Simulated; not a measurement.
# NiIn3Mn4, PBEsol with spin-orbit coupling: a self-consistent calculation at fixed positions

Program: an electronic-structure code (development build), plane waves with its own PAW datasets. The cell is a known structure type with other elements put in, then strained and with its atoms displaced. It was generated, and needn't be a real material.

## Input

Lengths are in Å, energies in eV and positions fractional. Keys for the starting density, mixing and convergence are left out.

```yaml
crystal:
  lattice:
    - [-0.012065, 5.329026, -0.063318]
    - [5.356342, -0.012065, 0.086524]
    - [2.585359, 2.721985, -5.426248]
  atoms:
    - { symbol: Ni, position: [0.010139, 0.012394, 0.985708], spin: 2, spin_axis: [0.39182, 0.41253, -0.82237] }
    - { symbol: In, position: [0.492344, 0.482916, 0.004358] }
    - { symbol: Mn, position: [0.651059, 0.105957, 0.244599], spin: 4.5, spin_axis: [0.39182, 0.41253, -0.82237] }
    - { symbol: Mn, position: [0.884823, 0.868958, 0.754499], spin: 4.5, spin_axis: [0.39182, 0.41253, -0.82237] }
    - { symbol: Mn, position: [0.126612, 0.644215, 0.230431], spin: 4.5, spin_axis: [0.39182, 0.41253, -0.82237] }
    - { symbol: Mn, position: [0.34206, 0.346557, 0.76116], spin: 4.5, spin_axis: [0.39182, 0.41253, -0.82237] }
    - { symbol: In, position: [0.25646, 0.765953, 0.491402] }
    - { symbol: In, position: [0.750261, 0.258316, 0.491481] }
kpoints:
  mp_grid: { grid: [4, 4, 4], shift: [0.5, 0.5, 0.5] }
magnetization:
  noncollinear: true
  spin_orbit: true
scf:
  occupations: { method: gaussian, width: 0.2244 }
hamiltonian:
  pseudopotentials: { kind: paw_fr }
  xc: pbesol
basis:
  ecutwfc: 420
```

## Result

- Free energy: -37849.3142 eV per cell, -4731.1643 eV per atom (its zero depends on the PAW datasets)
- Energy extrapolated to zero smearing: -37849.2131 eV per cell
- Valence electrons: 117
- k-points at the start of the run: 64
- Spin: spinor wavefunctions
- Total spin moment of the cell: about (-7.4, -3.8, -4.3) μB

Electrons near each atom are the smooth valence density's integral over a sphere (radii in Å: Ni 1.38, In 1.40, Mn 1.40). The spheres may overlap, only waves up to 11 Å⁻¹ are summed, and the values aren't ionic charges. The spin moments are the program's own, under a smooth weight round each atom that overlaps its neighbours', so an atom can show some of a neighbour's spin and they needn't add up to the total.

| Atom | Electrons | Spin moment (x, y, z), μB |
|---|---|---|
| Ni 1 | 18.09 | -0.28, -0.11, -0.25 |
| In 2 | 11.94 | -0.06, -0.03, -0.03 |
| Mn 3 | 14.78 | -2.26, -1.75, 0.27 |
| Mn 4 | 14.63 | -2.46, -1.40, -1.14 |
| Mn 5 | 14.64 | -2.58, -1.50, -0.46 |
| Mn 6 | 14.79 | 0.72, 1.29, -2.44 |
| In 7 | 12.05 | -0.08, -0.05, -0.03 |
| In 8 | 11.97 | -0.06, -0.03, -0.03 |

Long-wave Fourier components of the smooth valence density, as its integral over the cell times exp(-iG·r), in electrons:

| h k l | d, Å | Re | Im |
|---|---|---|---|
| 0 0 1 | 5.435 | 8.97 | 0.08 |
| 0 1 0 | 4.865 | 9.83 | -1.35 |
| 1 0 1 | 4.829 | 10.3 | 0.11 |
| 0 1 1 | 4.743 | 7.59 | -0.93 |
| 1 0 0 | 4.740 | 9.41 | -2.47 |
| 1 -1 0 | 3.784 | 6.39 | -0.18 |
| 1 1 1 | 3.769 | 6.50 | -2.07 |
| 1 -1 1 | 3.164 | 39.4 | 44.6 |
| 1 1 0 | 3.106 | 34.8 | 39.2 |
| 1 1 2 | 3.089 | 40.0 | -40.3 |
| 1 -1 -1 | 3.050 | 33.4 | -42.4 |
| 0 1 -1 | 3.046 | 2.21 | -2.21 |
| 1 0 2 | 3.029 | 2.10 | 0.38 |
| 1 0 -1 | 2.964 | 3.85 | -4.64 |

This state isn't known to be the ground state.
